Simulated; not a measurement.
# Yb2Ni4, HSE06: a self-consistent calculation at fixed positions

Program: an electronic-structure code (development build), plane waves with its own PAW datasets. The cell is a known structure type with other elements put in, at an estimated volume. It was generated, and needn't be a real material.

## Input

Lengths are in Å, energies in eV and positions fractional. Keys for the starting density, mixing and convergence are left out.

```yaml
crystal:
  lattice:
    - [0.0, 3.583744, 3.583744]
    - [3.583744, 0.0, 3.583744]
    - [3.583744, 3.583744, 0.0]
  atoms:
    - { symbol: Yb, position: [0.0, 0.0, 0.0] }
    - { symbol: Yb, position: [0.25, 0.25, 0.25] }
    - { symbol: Ni, position: [0.625, 0.625, 0.625] }
    - { symbol: Ni, position: [0.125, 0.625, 0.625] }
    - { symbol: Ni, position: [0.625, 0.625, 0.125] }
    - { symbol: Ni, position: [0.625, 0.125, 0.625] }
kpoints:
  mp_grid: { grid: [3, 3, 3], shift: [0, 0, 0] }
magnetization:
  spin_polarized: false
scf:
  occupations: { method: fermi_dirac }
hamiltonian:
  pseudopotentials: { kind: paw }
  xc: hse06
basis:
  ecutwfc: 420
```

## Result

The hybrid ran on the mesh above. Its free energy and density were then corrected to a 4×4×4 mesh, by adding the change that a PBE run showed between the two meshes.

- Free energy: -50939.1616 eV per cell, -8489.8603 eV per atom (its zero depends on the PAW datasets)
- Valence electrons: 120
- k-points at the start of the run: 4
- Spin: not polarised

Electrons near each atom are the smooth valence density's integral over a sphere (radii in Å: Yb 1.40, Ni 1.38). The spheres may overlap, only waves up to 11 Å⁻¹ are summed, and the values aren't ionic charges.

| Atom | Electrons |
|---|---|
| Yb 1 | 22.25 |
| Yb 2 | 22.25 |
| Ni 3 | 17.77 |
| Ni 4 | 17.77 |
| Ni 5 | 17.77 |
| Ni 6 | 17.77 |

Long-wave Fourier components of the smooth valence density, as its integral over the cell times exp(-iG·r), in electrons:

| h k l | d, Å | Re | Im |
|---|---|---|---|
| 0 0 1 | 4.138 | -2.63 | 2.63 |
| 0 1 0 | 4.138 | -2.63 | 2.63 |
| 1 0 0 | 4.138 | -2.63 | 2.63 |
| 1 1 1 | 4.138 | -2.63 | -2.63 |
| 0 1 -1 | 2.534 | 29.6 | 0.00 |
| 1 0 -1 | 2.534 | 29.6 | 0.00 |
| 1 1 2 | 2.534 | 29.6 | 0.00 |
| 1 2 1 | 2.534 | 29.6 | 0.00 |
| 1 -1 0 | 2.534 | 29.6 | 0.00 |
| 2 1 1 | 2.534 | 29.6 | 0.00 |
| 0 1 2 | 2.161 | 28.8 | 28.8 |
| 0 2 1 | 2.161 | 28.8 | 28.8 |
| 1 0 2 | 2.161 | 28.8 | 28.8 |
| 1 1 -1 | 2.161 | 28.8 | -28.8 |

This state isn't known to be the ground state.
